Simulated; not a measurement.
# F2Zr2, PBE: a self-consistent calculation at fixed positions

Program: an electronic-structure code (development build), plane waves with its own PAW datasets. The cell is a known structure type with other elements put in, at an estimated volume. It was generated, and needn't be a real material.

## Input

Lengths are in Å, energies in eV and positions fractional. Keys for the starting density, mixing and convergence are left out.

```yaml
crystal:
  lattice:
    - [1.633228, 2.828832, 0.0]
    - [-1.633228, 2.828832, 0.0]
    - [0.0, 0.0, 5.51802]
  atoms:
    - { symbol: F, position: [0.3333, 0.3334, 0.25] }
    - { symbol: F, position: [0.6666, 0.6667, 0.75] }
    - { symbol: Zr, position: [0.0, 0.0, 0.0] }
    - { symbol: Zr, position: [0.0, 0.0, 0.5] }
kpoints:
  mp_grid: { grid: [6, 6, 3], shift: [0.0, 0.0, 0.5] }
magnetization:
  spin_polarized: false
scf:
  occupations: { method: gaussian, width: 0.0262 }
  lower_state_search: "off"
hamiltonian:
  pseudopotentials: { kind: paw }
  xc: pbe
basis:
  ecutwfc: 420
```

## Result

- Free energy: -9982.5424 eV per cell, -2495.6356 eV per atom (its zero depends on the PAW datasets)
- Energy extrapolated to zero smearing: -9982.5415 eV per cell
- Valence electrons: 38
- k-points at the start of the run: 26
- Spin: not polarised

Electrons near each atom are the smooth valence density's integral over a sphere (radii in Å: F 0.96, Zr 1.40). The spheres may overlap, only waves up to 11 Å⁻¹ are summed, and the values aren't ionic charges.

| Atom | Electrons |
|---|---|
| F 1 | 6.79 |
| F 2 | 6.79 |
| Zr 3 | 10.38 |
| Zr 4 | 10.38 |

Long-wave Fourier components of the smooth valence density, as its integral over the cell times exp(-iG·r), in electrons:

| h k l | d, Å | Re | Im |
|---|---|---|---|
| 0 1 0 | 2.829 | 5.98 | 0.00 |
| 1 0 0 | 2.829 | 5.98 | 0.00 |
| 1 1 0 | 2.829 | 5.98 | 0.00 |
| 0 0 2 | 2.759 | 0.51 | 0.00 |
| 0 1 1 | 2.517 | -8.25 | 0.00 |
| 0 1 -1 | 2.517 | 8.25 | 0.00 |
| 1 0 1 | 2.517 | -8.25 | 0.00 |
| 1 0 -1 | 2.517 | 8.25 | 0.00 |
| 1 1 1 | 2.517 | 8.25 | 0.00 |
| 1 1 -1 | 2.517 | -8.25 | 0.00 |
| 0 1 2 | 1.975 | 10.0 | 0.00 |
| 0 1 -2 | 1.975 | 10.0 | 0.00 |
| 1 0 2 | 1.975 | 10.0 | 0.00 |
| 1 0 -2 | 1.975 | 10.0 | 0.00 |

This state isn't known to be the ground state.
